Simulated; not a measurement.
# Sn4Nb4Rh4, PBE: a self-consistent calculation at fixed positions

Program: an electronic-structure code (development build), plane waves with its own PAW datasets. The cell is disordered. It was generated, and needn't be a real material.

## Input

Lengths are in Å, energies in eV and positions fractional. Keys for the starting density, mixing and convergence are left out.

```yaml
crystal:
  lattice:
    - [5.687543, 0.531238, 0.752212]
    - [0.477103, 6.757916, -0.820517]
    - [-0.744261, 1.247814, 6.144823]
  atoms:
    - { symbol: Sn, position: [0.040745, 0.984765, 0.133702] }
    - { symbol: Sn, position: [0.76611, 0.626022, 0.976912] }
    - { symbol: Sn, position: [0.576203, 0.243104, 0.950424] }
    - { symbol: Sn, position: [0.827604, 0.834305, 0.464227] }
    - { symbol: Nb, position: [0.247171, 0.480901, 0.18189] }
    - { symbol: Nb, position: [0.967226, 0.109786, 0.710852] }
    - { symbol: Nb, position: [0.815098, 0.327596, 0.3067] }
    - { symbol: Nb, position: [0.42114, 0.17056, 0.522331] }
    - { symbol: Rh, position: [0.042261, 0.503219, 0.65109] }
    - { symbol: Rh, position: [0.500426, 0.912597, 0.174459] }
    - { symbol: Rh, position: [0.493286, 0.607657, 0.507283] }
    - { symbol: Rh, position: [0.263056, 0.762218, 0.840385] }
kpoints:
  mp_grid: { grid: [3, 3, 3], shift: [0.0, 0.0, 0.0] }
magnetization:
  spin_polarized: false
scf:
  occupations: { method: fermi_dirac }
  lower_state_search: "off"
hamiltonian:
  pseudopotentials: { kind: paw }
  xc: pbe
basis:
  ecutwfc: 420
```

## Result

- Free energy: -67914.3473 eV per cell, -5659.5289 eV per atom (its zero depends on the PAW datasets)
- Energy extrapolated to zero smearing: -67914.1522 eV per cell
- Valence electrons: 176
- k-points at the start of the run: 14
- Spin: not polarised

Electrons near each atom are the smooth valence density's integral over a sphere (radii in Å: Sn 1.40, Nb 1.40, Rh 1.40). The spheres may overlap, only waves up to 11 Å⁻¹ are summed, and the values aren't ionic charges.

| Atom | Electrons |
|---|---|
| Sn 1 | 12.51 |
| Sn 2 | 12.32 |
| Sn 3 | 12.48 |
| Sn 4 | 12.54 |
| Nb 5 | 11.15 |
| Nb 6 | 11.33 |
| Nb 7 | 11.33 |
| Nb 8 | 11.11 |
| Rh 9 | 16.19 |
| Rh 10 | 16.32 |
| Rh 11 | 16.13 |
| Rh 12 | 16.19 |

Long-wave Fourier components of the smooth valence density, as the integral over the cell of the density times exp(-iG·r), in electrons:

| h k l | d, Å | Re | Im |
|---|---|---|---|
| 0 1 0 | 6.737 | -5.11 | 13.3 |
| 0 0 1 | 6.297 | -2.06 | -2.01 |
| 1 0 0 | 5.700 | -3.50 | 1.49 |
| 0 1 1 | 4.763 | 8.27 | -7.56 |
| 1 1 0 | 4.695 | 6.03 | -0.46 |
| 0 1 -1 | 4.454 | 13.5 | 13.8 |
| 1 0 1 | 4.266 | 7.47 | 10.3 |
| 1 0 -1 | 4.187 | -11.6 | -16.9 |
| 1 -1 0 | 4.074 | -8.59 | 5.30 |
| 1 1 1 | 3.882 | 6.03 | 4.07 |
| 1 1 -1 | 3.656 | 12.3 | -10.3 |
| 1 -1 -1 | 3.463 | -18.9 | -6.27 |
| 1 -1 1 | 3.379 | -7.46 | -21.4 |
| 0 2 0 | 3.369 | 3.78 | -5.45 |

This state isn't known to be the ground state.
